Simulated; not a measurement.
# Br6Ir2, PBE: a self-consistent calculation at fixed positions

Program: an electronic-structure code (development build), plane waves with its own PAW datasets. The cell is strained, with displaced atoms. It was generated, and needn't be a real material.

## Input

Lengths are in Å, energies in eV and positions fractional. Keys for the starting density, mixing and convergence are left out.

```yaml
crystal:
  lattice:
    - [6.421599, 0.00452, -0.005429]
    - [3.20686, -5.56918, -0.011334]
    - [2.077099, -0.00797, -6.13022]
  atoms:
    - { symbol: Br, position: [0.41428, 0.63421, 0.223305] }
    - { symbol: Br, position: [0.919929, 0.66961, 0.763534] }
    - { symbol: Br, position: [0.578757, 0.342473, 0.798375] }
    - { symbol: Br, position: [0.050781, 0.364559, 0.237469] }
    - { symbol: Ir, position: [0.179389, 0.653151, 0.983952] }
    - { symbol: Ir, position: [0.836032, 0.340368, 0.977198] }
    - { symbol: Br, position: [0.275931, 0.957874, 0.774645] }
    - { symbol: Br, position: [0.736522, 0.996066, 0.236668] }
kpoints:
  mp_grid: { grid: [4, 3, 3], shift: [0.5, 0.5, 0.5] }
magnetization:
  spin_polarized: false
scf:
  occupations: { method: fermi_dirac }
  lower_state_search: "off"
hamiltonian:
  pseudopotentials: { kind: paw }
  xc: pbe
basis:
  ecutwfc: 420
```

## Result

- Free energy: -40570.8707 eV per cell, -5071.3588 eV per atom (its zero depends on the PAW datasets)
- Energy extrapolated to zero smearing: -40570.8665 eV per cell
- Valence electrons: 76
- k-points at the start of the run: 18
- Spin: not polarised

Electrons near each atom are the smooth valence density's integral over a sphere (radii in Å: Br 1.40, Ir 1.40). The spheres may overlap, only waves up to 11 Å⁻¹ are summed, and the values aren't ionic charges.

| Atom | Electrons |
|---|---|
| Br 1 | 6.13 |
| Br 2 | 6.13 |
| Br 3 | 6.37 |
| Br 4 | 6.10 |
| Ir 5 | 16.05 |
| Ir 6 | 15.90 |
| Br 7 | 6.11 |
| Br 8 | 5.98 |

Long-wave Fourier components of the smooth valence density, as the integral over the cell of the density times exp(-iG·r), in electrons:

| h k l | d, Å | Re | Im |
|---|---|---|---|
| 0 0 1 | 6.128 | 34.1 | 3.27 |
| 0 1 0 | 5.571 | -17.9 | 1.38 |
| 1 0 0 | 5.343 | 12.4 | 0.09 |
| 1 1 0 | 5.332 | 13.8 | 0.68 |
| 1 1 1 | 4.744 | 15.4 | 2.01 |
| 1 0 1 | 4.741 | 11.8 | 0.22 |
| 0 1 1 | 4.129 | -15.2 | -1.10 |
| 0 1 -1 | 4.116 | -13.3 | 0.10 |
| 1 0 -1 | 3.562 | 9.04 | -1.38 |
| 1 1 -1 | 3.554 | 10.4 | -1.95 |
| 1 -1 0 | 3.173 | -22.6 | 1.39 |
| 1 2 0 | 3.166 | -21.1 | -0.01 |
| 2 1 1 | 3.158 | 15.9 | 0.69 |
| 0 0 2 | 3.064 | 3.11 | 6.02 |

This state isn't known to be the ground state.
